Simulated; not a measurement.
# Ba2FeMoO6, r2SCAN: a self-consistent calculation at fixed positions

Program: an electronic-structure code (development build), plane waves with its own PAW datasets. The cell matches entry 1533033 of the Crystallography Open Database, at 1.038 times its volume per atom.

## Input

Lengths are in Å, energies in eV and positions fractional. Keys for the starting density, mixing and convergence are left out.

```yaml
crystal:
  lattice:
    - [0.0, 4.0852253, 4.0852253]
    - [4.0852253, 0.0, 4.0852253]
    - [4.0852253, 4.0852253, 0.0]
  atoms:
    - { symbol: Ba, position: [0.25, 0.25, 0.25] }
    - { symbol: Ba, position: [0.75, 0.75, 0.75] }
    - { symbol: Fe, position: [0.5, 0.5, 0.5] }
    - { symbol: Mo, position: [0.0, 0.0, 0.0] }
    - { symbol: O, position: [0.7568, 0.2432, 0.2432] }
    - { symbol: O, position: [0.2432, 0.7568, 0.2432] }
    - { symbol: O, position: [0.2432, 0.7568, 0.7568] }
    - { symbol: O, position: [0.7568, 0.2432, 0.7568] }
    - { symbol: O, position: [0.2432, 0.2432, 0.7568] }
    - { symbol: O, position: [0.7568, 0.7568, 0.2432] }
kpoints:
  mp_grid: { grid: [4, 4, 4], shift: [0.0, 0.0, 0.0] }
magnetization:
  spin_polarized: false
scf:
  occupations: { method: cold, width: 0.1019 }
  lower_state_search: "off"
hamiltonian:
  pseudopotentials: { kind: paw }
  xc: r2scan
basis:
  ecutwfc: 500
```

## Result

- Free energy: -24802.4125 eV per cell, -2480.2412 eV per atom (its zero depends on the PAW datasets)
- Energy extrapolated to zero smearing: -24802.4125 eV per cell
- Valence electrons: 86
- k-points at the start of the run: 8
- Spin: not polarised

Electrons near each atom are the smooth valence density's integral over a sphere (radii in Å: Ba 1.40, Fe 1.40, Mo 1.40, O 0.95). The spheres may overlap, only waves up to 11 Å⁻¹ are summed, and the values aren't ionic charges.

| Atom | Electrons |
|---|---|
| Ba 1 | 7.38 |
| Ba 2 | 7.38 |
| Fe 3 | 15.62 |
| Mo 4 | 13.17 |
| O 5 | 5.69 |
| O 6 | 5.69 |
| O 7 | 5.69 |
| O 8 | 5.69 |
| O 9 | 5.69 |
| O 10 | 5.69 |

Long-wave Fourier components of the smooth valence density, as its integral over the cell times exp(-iG·r), in electrons:

| h k l | d, Å | Re | Im |
|---|---|---|---|
| 0 0 1 | 4.717 | -1.80 | 0.00 |
| 0 1 0 | 4.717 | -1.80 | 0.00 |
| 1 0 0 | 4.717 | -1.80 | 0.00 |
| 1 1 1 | 4.717 | -1.80 | 0.00 |
| 0 1 1 | 4.085 | 22.3 | 0.00 |
| 1 0 1 | 4.085 | 22.3 | 0.00 |
| 1 1 0 | 4.085 | 22.3 | 0.00 |
| 0 1 -1 | 2.889 | 15.8 | 0.00 |
| 1 0 -1 | 2.889 | 15.8 | 0.00 |
| 1 1 2 | 2.889 | 15.8 | 0.00 |
| 1 2 1 | 2.889 | 15.8 | 0.00 |
| 1 -1 0 | 2.889 | 15.8 | 0.00 |
| 2 1 1 | 2.889 | 15.8 | 0.00 |
| 0 1 2 | 2.463 | -4.43 | 0.00 |

This state isn't known to be the ground state.
